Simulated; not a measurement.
# Rb2KF6Te, PBE: a self-consistent calculation at fixed positions

Program: an electronic-structure code (development build), plane waves with its own PAW datasets. The cell is a crystal's, with a point defect. It was generated, and needn't be a real material.

## Input

Lengths are in Å, energies in eV and positions fractional. Keys for the starting density, mixing and convergence are left out.

```yaml
crystal:
  lattice:
    - [0.073685, 4.435204, 4.520135]
    - [4.388771, 0.050055, 4.543765]
    - [4.434975, 4.505038, 0.00385]
  atoms:
    - { symbol: Rb, position: [0.242754, 0.217789, 0.275971] }
    - { symbol: Rb, position: [0.745878, 0.730206, 0.782318] }
    - { symbol: K, position: [0.505992, 0.488668, 0.4871] }
    - { symbol: F, position: [0.776476, 0.190496, 0.250269] }
    - { symbol: F, position: [0.259228, 0.749533, 0.223444] }
    - { symbol: F, position: [0.23683, 0.777817, 0.767504] }
    - { symbol: F, position: [0.810616, 0.199282, 0.767914] }
    - { symbol: F, position: [0.225027, 0.214388, 0.783801] }
    - { symbol: F, position: [0.793572, 0.75682, 0.19753] }
    - { symbol: Te, position: [0.017299, 0.014478, 0.984759] }
kpoints:
  mp_grid: { grid: [4, 4, 4], shift: [0.5, 0.0, 0.0] }
magnetization:
  spin_polarized: false
scf:
  occupations: { method: fermi_dirac }
  lower_state_search: "off"
hamiltonian:
  pseudopotentials: { kind: paw }
  xc: pbe
total_charge: 1
basis:
  ecutwfc: 420
```

## Result

- Free energy: -19915.0842 eV per cell, -1991.5084 eV per atom (its zero depends on the PAW datasets)
- Energy extrapolated to zero smearing: -19915.0842 eV per cell
- Valence electrons: 84
- k-points at the start of the run: 32
- Spin: not polarised

Electrons near each atom are the smooth valence density's integral over a sphere (radii in Å: Rb 1.40, K 1.40, F 0.96, Te 1.40). The spheres may overlap, only waves up to 11 Å⁻¹ are summed, and the values aren't ionic charges.

| Atom | Electrons |
|---|---|
| Rb 1 | 7.43 |
| Rb 2 | 7.43 |
| K 3 | 7.98 |
| F 4 | 6.76 |
| F 5 | 6.71 |
| F 6 | 6.74 |
| F 7 | 6.77 |
| F 8 | 6.80 |
| F 9 | 6.69 |
| Te 10 | 14.76 |

Long-wave Fourier components of the smooth valence density, as its integral over the cell times exp(-iG·r), in electrons:

| h k l | d, Å | Re | Im |
|---|---|---|---|
| 1 1 1 | 5.187 | 10.1 | -2.03 |
| 0 0 1 | 5.181 | 11.7 | 0.57 |
| 0 1 0 | 5.107 | 13.2 | -0.47 |
| 1 0 0 | 5.071 | 11.9 | -1.73 |
| 1 1 0 | 4.530 | 19.7 | -4.90 |
| 1 0 1 | 4.444 | 19.9 | 2.95 |
| 0 1 1 | 4.374 | 19.2 | 5.02 |
| 0 1 -1 | 3.179 | 13.0 | 1.25 |
| 2 1 1 | 3.165 | 13.5 | 0.72 |
| 1 1 2 | 3.160 | 12.7 | 1.73 |
| 1 2 1 | 3.156 | 13.7 | -0.82 |
| 1 0 -1 | 3.137 | 13.2 | -2.33 |
| 1 -1 0 | 3.076 | 14.1 | 1.86 |
| 2 2 1 | 2.726 | 5.21 | -3.57 |

This state isn't known to be the ground state.
